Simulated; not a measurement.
# Hg2C8F12, r2SCAN: a self-consistent calculation at fixed positions

Program: an electronic-structure code (development build), plane waves with its own PAW datasets. The cell is a slab in vacuum. It was generated, and needn't be a real material.

## Input

Lengths are in Å, energies in eV and positions fractional. Keys for the starting density, mixing and convergence are left out.

```yaml
crystal:
  lattice:
    - [4.981656, 0.0, 0.0]
    - [-1.571645, 5.571347, 0.0]
    - [0.0, 0.0, 24.065008]
  atoms:
    - { symbol: Hg, position: [0.301664, 0.754734, 0.154416] }
    - { symbol: Hg, position: [0.70327, 0.315819, 0.385009] }
    - { symbol: C, position: [0.558408, 0.919196, 0.11671] }
    - { symbol: C, position: [0.010519, 0.548125, 0.344846] }
    - { symbol: C, position: [0.957542, 0.517221, 0.202619] }
    - { symbol: C, position: [0.358456, 0.111016, 0.433389] }
    - { symbol: F, position: [0.855029, 0.877343, 0.099984] }
    - { symbol: F, position: [0.218633, 0.450366, 0.325953] }
    - { symbol: F, position: [0.737482, 0.646964, 0.211946] }
    - { symbol: F, position: [0.149036, 0.235503, 0.439899] }
    - { symbol: C, position: [0.641608, 0.207522, 0.091513] }
    - { symbol: C, position: [0.984273, 0.733854, 0.318301] }
    - { symbol: C, position: [0.960433, 0.310203, 0.21962] }
    - { symbol: C, position: [0.368043, 0.884822, 0.450241] }
    - { symbol: F, position: [0.827264, 0.268861, 0.067591] }
    - { symbol: F, position: [0.250316, 0.888169, 0.296782] }
    - { symbol: F, position: [0.331184, 0.598107, 0.015064] }
    - { symbol: F, position: [0.703862, 0.177489, 0.241324] }
    - { symbol: F, position: [0.394555, 0.264929, 0.109333] }
    - { symbol: F, position: [0.851579, 0.872587, 0.334507] }
    - { symbol: F, position: [0.122637, 0.163505, 0.199154] }
    - { symbol: F, position: [0.582844, 0.817032, 0.432555] }
kpoints:
  mp_grid: { grid: [4, 3, 1], shift: [0.0, 0.5, 0.0] }
magnetization:
  spin_polarized: false
scf:
  occupations: { method: fermi_dirac }
  lower_state_search: "off"
hamiltonian:
  pseudopotentials: { kind: paw }
  xc: r2scan
basis:
  ecutwfc: 500
```

## Result

- Free energy: -39353.7843 eV per cell, -1788.8084 eV per atom (its zero depends on the PAW datasets)
- Energy extrapolated to zero smearing: -39353.6136 eV per cell
- Valence electrons: 156
- k-points at the start of the run: 7
- Spin: not polarised

Electrons near each atom are the smooth valence density's integral over a sphere (radii in Å: Hg 1.40, C 1.06, F 0.96). The spheres may overlap, only waves up to 11 Å⁻¹ are summed, and the values aren't ionic charges.

| Atom | Electrons |
|---|---|
| Hg 1 | 19.23 |
| Hg 2 | 18.78 |
| C 3 | 4.36 |
| C 4 | 4.82 |
| C 5 | 4.44 |
| C 6 | 4.34 |
| F 7 | 6.66 |
| F 8 | 6.81 |
| F 9 | 6.71 |
| F 10 | 6.77 |
| C 11 | 6.08 |
| C 12 | 5.53 |
| C 13 | 4.99 |
| C 14 | 4.58 |
| F 15 | 7.15 |
| F 16 | 6.75 |
| F 17 | 6.50 |
| F 18 | 6.79 |
| F 19 | 6.75 |
| F 20 | 6.98 |
| F 21 | 6.77 |
| F 22 | 6.87 |

Long-wave Fourier components of the smooth valence density, as its integral over the cell times exp(-iG·r), in electrons:

| h k l | d, Å | Re | Im |
|---|---|---|---|
| 0 0 1 | 24.065 | 0.27 | -108 |
| 0 0 2 | 12.033 | -14.6 | -0.43 |
| 0 0 3 | 8.022 | -5.19 | -39.1 |
| 0 0 4 | 6.016 | -31.0 | 12.5 |
| 0 1 0 | 5.571 | 1.07 | -2.41 |
| 0 1 1 | 5.428 | -1.28 | 10.5 |
| 0 1 -1 | 5.428 | -2.79 | 12.6 |
| 0 1 2 | 5.056 | 14.8 | -15.5 |
| 0 1 -2 | 5.056 | -12.3 | -1.32 |
| 0 0 5 | 4.813 | 11.1 | 4.83 |
| 1 0 0 | 4.795 | -2.58 | -0.26 |
| 1 0 1 | 4.702 | -0.03 | -12.7 |
| 1 0 -1 | 4.702 | -3.68 | -3.38 |
| 0 1 3 | 4.576 | -26.3 | -12.6 |

This state isn't known to be the ground state.
